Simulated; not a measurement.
# SnP, PBE: a self-consistent calculation at fixed positions

Program: an electronic-structure code (development build), plane waves with its own PAW datasets. The cell is a known structure type with other elements put in, at an estimated volume. It was generated, and needn't be a real material.

## Input

Lengths are in Å, energies in eV and positions fractional. Keys for the starting density, mixing and convergence are left out.

```yaml
crystal:
  lattice:
    - [0.0, 2.753495, 2.753495]
    - [2.753495, 0.0, 2.753495]
    - [2.753495, 2.753495, 0.0]
  atoms:
    - { symbol: Sn, position: [0.0, 0.0, 0.0] }
    - { symbol: P, position: [0.5, 0.5, 0.5] }
kpoints:
  mp_grid: { grid: [6, 6, 6], shift: [0.0, 0.0, 0.0] }
magnetization:
  spin_polarized: false
scf:
  occupations: { method: fermi_dirac, width: 0.1483 }
  lower_state_search: "off"
hamiltonian:
  pseudopotentials: { kind: paw }
  xc: pbe
basis:
  ecutwfc: 420
```

## Result

- Free energy: -6779.9053 eV per cell, -3389.9527 eV per atom (its zero depends on the PAW datasets)
- Energy extrapolated to zero smearing: -6779.8750 eV per cell
- Valence electrons: 19
- k-points at the start of the run: 16
- Spin: not polarised

Electrons near each atom are the smooth valence density's integral over a sphere (radii in Å: Sn 1.40, P 1.39). The spheres may overlap, only waves up to 11 Å⁻¹ are summed, and the values aren't ionic charges.

| Atom | Electrons |
|---|---|
| Sn 1 | 12.22 |
| P 2 | 4.50 |

Long-wave Fourier components of the smooth valence density, as its integral over the cell times exp(-iG·r), in electrons:

| h k l | d, Å | Re | Im |
|---|---|---|---|
| 0 0 1 | 3.179 | 6.50 | 0.00 |
| 0 1 0 | 3.179 | 6.50 | 0.00 |
| 1 0 0 | 3.179 | 6.50 | 0.00 |
| 1 1 1 | 3.179 | 6.50 | 0.00 |
| 0 1 1 | 2.753 | 8.96 | 0.00 |
| 1 0 1 | 2.753 | 8.96 | 0.00 |
| 1 1 0 | 2.753 | 8.96 | 0.00 |
| 1 2 1 | 1.947 | 5.24 | 0.00 |
| 2 1 1 | 1.947 | 5.24 | 0.00 |
| 0 1 -1 | 1.947 | 5.24 | 0.00 |
| 1 0 -1 | 1.947 | 5.24 | 0.00 |
| 1 1 2 | 1.947 | 5.24 | 0.00 |
| 1 -1 0 | 1.947 | 5.24 | 0.00 |
| 0 1 2 | 1.660 | 4.05 | 0.00 |

This state isn't known to be the ground state.
